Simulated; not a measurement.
# Eu2K2S4, PBE +U: a self-consistent calculation at fixed positions

Program: an electronic-structure code (development build), plane waves with its own PAW datasets. The cell is strained, with displaced atoms. It was generated, and needn't be a real material.

## Input

Lengths are in Å, energies in eV and positions fractional. Keys for the starting density, mixing and convergence are left out.

```yaml
crystal:
  lattice:
    - [6.121202, 3.616941, 0.206487]
    - [-2.024279, 3.589017, 0.042722]
    - [-1.887006, 1.363151, 7.303501]
  atoms:
    - { symbol: Eu, position: [0.258818, 0.255064, 0.483364] }
    - { symbol: Eu, position: [0.739966, 0.736824, 0.537999] }
    - { symbol: K, position: [0.98503, 0.006648, 0.980194] }
    - { symbol: K, position: [0.502543, 0.503487, 0.990365] }
    - { symbol: S, position: [0.119875, 0.664336, 0.717277] }
    - { symbol: S, position: [0.653528, 0.184141, 0.735284] }
    - { symbol: S, position: [0.406818, 0.884168, 0.307506] }
    - { symbol: S, position: [0.887758, 0.317293, 0.293869] }
kpoints:
  mp_grid: { grid: [3, 5, 3], shift: [0.0, 0.0, 0.0] }
magnetization:
  spin_polarized: true
scf:
  occupations: { method: fermi_dirac }
hamiltonian:
  pseudopotentials: { kind: paw }
  xc: pbe
  hubbard:
    projectors: all-electron-ortho-atomic
    sites: [{ species: Eu, l: f, u_eff: 6.53 }]
basis:
  ecutwfc: 420
```

## Result

- Free energy: -24226.7196 eV per cell, -3028.3400 eV per atom (its zero depends on the PAW datasets)
- Energy extrapolated to zero smearing: -24226.6823 eV per cell
- Valence electrons: 76
- k-points at the start of the run: 23
- Spin: collinear
- Total spin moment of the cell: about 12.1 μB

Electrons near each atom are the smooth valence density's integral over a sphere (radii in Å: Eu 1.40, K 1.40, S 1.32). The spheres may overlap, only waves up to 11 Å⁻¹ are summed, and the values aren't ionic charges. The spin moments are the program's own, from other spheres that don't overlap.

| Atom | Electrons | Spin moment, μB |
|---|---|---|
| Eu 1 | 14.65 | 6.18 |
| Eu 2 | 14.69 | 6.03 |
| K 3 | 7.90 | 0.00 |
| K 4 | 7.87 | 0.00 |
| S 5 | 5.33 | -0.11 |
| S 6 | 5.48 | -0.07 |
| S 7 | 5.43 | -0.08 |
| S 8 | 5.28 | -0.13 |

Long-wave Fourier components of the smooth valence density, as its integral over the cell times exp(-iG·r), in electrons:

| h k l | d, Å | Re | Im |
|---|---|---|---|
| 0 0 1 | 7.306 | -18.7 | 3.83 |
| 1 0 0 | 7.073 | -1.24 | 2.11 |
| 1 0 -1 | 5.368 | 6.33 | 0.25 |
| 1 0 1 | 4.837 | -3.25 | 2.67 |
| 0 1 1 | 3.985 | -3.76 | -1.53 |
| 0 1 0 | 3.944 | -0.44 | -1.40 |
| 0 0 2 | 3.653 | 19.8 | 1.53 |
| 2 0 0 | 3.537 | -9.20 | 0.60 |
| 1 1 0 | 3.520 | -7.29 | -0.89 |
| 1 -1 -1 | 3.482 | -10.1 | -1.07 |
| 1 1 1 | 3.462 | 20.2 | 3.83 |
| 1 0 -2 | 3.393 | -8.41 | -1.19 |
| 1 -1 0 | 3.374 | 19.7 | 0.65 |
| 2 0 -1 | 3.321 | 18.6 | 2.94 |

This state isn't known to be the ground state.
